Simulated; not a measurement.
# SrO, PBE: a self-consistent calculation at fixed positions

Program: an electronic-structure code (development build), plane waves with its own PAW datasets. The system is an isolated atom, molecule or cluster in a periodic box.

## Input

Lengths are in Å, energies in eV and positions fractional. Keys for the starting density, mixing and convergence are left out.

```yaml
crystal:
  lattice:
    - [10.366423, 0.0, 0.0]
    - [0.0, 9.483876, 0.0]
    - [0.0, 0.0, 6.590222]
  atoms:
    - { symbol: Sr, position: [0.111227, 0.357942, 0.91195] }
    - { symbol: O, position: [0.298804, 0.526303, 0.941647] }
kpoints:
  mp_grid: { grid: [1, 1, 1], shift: [0.0, 0.0, 0.0] }
magnetization:
  spin_polarized: false
scf:
  occupations: { method: fermi_dirac }
  lower_state_search: "off"
hamiltonian:
  pseudopotentials: { kind: paw }
  xc: pbe
basis:
  ecutwfc: 420
```

## Result

- Free energy: -4107.9615 eV per cell, -2053.9807 eV per atom (its zero depends on the PAW datasets)
- Energy extrapolated to zero smearing: -4107.8484 eV per cell
- Valence electrons: 16
- k-points at the start of the run: 1
- Spin: not polarised

Electrons near each atom are the smooth valence density's integral over a sphere (radii in Å: Sr 1.40, O 0.95). The spheres may overlap, only waves up to 11 Å⁻¹ are summed, and the values aren't ionic charges.

| Atom | Electrons |
|---|---|
| Sr 1 | 7.95 |
| O 2 | 5.31 |

Long-wave Fourier components of the smooth valence density, as its integral over the cell times exp(-iG·r), in electrons:

| h k l | d, Å | Re | Im |
|---|---|---|---|
| 1 0 0 | 10.366 | 4.63 | -11.7 |
| 0 1 0 | 9.484 | -11.6 | -5.55 |
| 1 1 0 | 6.997 | -4.82 | 4.04 |
| 1 -1 0 | 6.997 | 1.02 | 14.1 |
| 0 0 1 | 6.590 | 12.3 | 6.25 |
| 1 0 1 | 5.561 | 7.54 | -6.97 |
| 1 0 -1 | 5.561 | -1.39 | -11.5 |
| 0 1 1 | 5.412 | -6.65 | -8.31 |
| 0 1 -1 | 5.412 | -11.9 | 0.57 |
| 2 0 0 | 5.183 | -3.53 | -3.61 |
| 1 1 1 | 4.798 | -4.38 | 1.12 |
| 1 1 -1 | 4.798 | -2.12 | 6.21 |
| 1 -1 1 | 4.798 | -4.74 | 11.4 |
| 1 -1 -1 | 4.798 | 6.46 | 10.7 |

This state isn't known to be the ground state.
